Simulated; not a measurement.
# Zn3LaSn2, PBEsol +U with spin-orbit coupling: a self-consistent calculation at fixed positions

Program: an electronic-structure code (development build), plane waves with its own PAW datasets. The cell is a known structure type with other elements put in, then strained and with its atoms displaced. It was generated, and needn't be a real material.

## Input

Lengths are in Å, energies in eV and positions fractional. Keys for the starting density, mixing and convergence are left out.

```yaml
crystal:
  lattice:
    - [5.845419, 0.097879, -0.035411]
    - [-2.837944, 5.071751, 0.01348]
    - [-0.024752, -0.003411, 4.101959]
  atoms:
    - { symbol: Zn, position: [0.499117, 0.006862, 0.438636] }
    - { symbol: Zn, position: [0.39835, 0.467156, 0.44509] }
    - { symbol: Zn, position: [0.970338, 0.510711, 0.543293] }
    - { symbol: La, position: [0.993776, 0.984242, 0.969971] }
    - { symbol: Sn, position: [0.331403, 0.637478, 0.968388] }
    - { symbol: Sn, position: [0.685051, 0.307382, 0.949358] }
kpoints:
  mp_grid: { grid: [4, 4, 5], shift: [0.0, 0.0, 0.5] }
magnetization:
  noncollinear: true
  spin_orbit: true
scf:
  occupations: { method: fermi_dirac, width: 0.021 }
hamiltonian:
  pseudopotentials: { kind: paw_fr }
  xc: pbesol
  hubbard:
    projectors: all-electron-ortho-atomic
    sites: [{ species: Zn, l: d, u: 10.55, j: 0.65 }]
basis:
  ecutwfc: 420
```

## Result

- Free energy: -27911.9645 eV per cell, -4651.9941 eV per atom (its zero depends on the PAW datasets)
- Energy extrapolated to zero smearing: -27911.9624 eV per cell
- Valence electrons: 75
- k-points at the start of the run: 42
- Spin: spinor wavefunctions, with every site's spin moment under 0.01 μB

Electrons near each atom are the smooth valence density's integral over a sphere (radii in Å: Zn 1.40, La 1.40, Sn 1.40). The spheres may overlap, only waves up to 11 Å⁻¹ are summed, and the values aren't ionic charges.

| Atom | Electrons |
|---|---|
| Zn 1 | 11.40 |
| Zn 2 | 11.57 |
| Zn 3 | 11.62 |
| La 4 | 8.22 |
| Sn 5 | 12.61 |
| Sn 6 | 12.59 |

Eigenvalues of the Hubbard occupation matrices (spin and orbital together):

- Zn 1 3d: 0.99 0.99 1.00 1.00 1.00 1.00 1.00 1.00 1.00 1.00
- Zn 2 3d: 0.99 0.99 1.00 1.00 1.00 1.00 1.00 1.00 1.00 1.00
- Zn 3 3d: 0.99 0.99 1.00 1.00 1.00 1.00 1.00 1.00 1.00 1.00

Long-wave Fourier components of the smooth valence density, as its integral over the cell times exp(-iG·r), in electrons:

| h k l | d, Å | Re | Im |
|---|---|---|---|
| 1 0 0 | 5.149 | -11.1 | -3.54 |
| 0 1 0 | 5.119 | -14.1 | -3.15 |
| 1 -1 0 | 5.003 | -15.6 | 3.51 |
| 0 0 1 | 4.102 | -1.93 | 2.01 |
| 1 0 -1 | 3.226 | 6.68 | -3.24 |
| 0 1 -1 | 3.203 | 4.03 | 4.64 |
| 0 1 1 | 3.199 | 4.50 | -3.33 |
| 1 0 1 | 3.191 | 0.08 | 10.6 |
| 1 -1 -1 | 3.187 | 2.24 | 4.45 |
| 1 -1 1 | 3.157 | 6.20 | -2.33 |
| 1 1 0 | 2.990 | 8.77 | 8.13 |
| 2 -1 0 | 2.921 | 15.8 | -14.9 |
| 1 -2 0 | 2.905 | 9.73 | -6.76 |
| 2 0 0 | 2.574 | 11.4 | 11.4 |

This state isn't known to be the ground state.
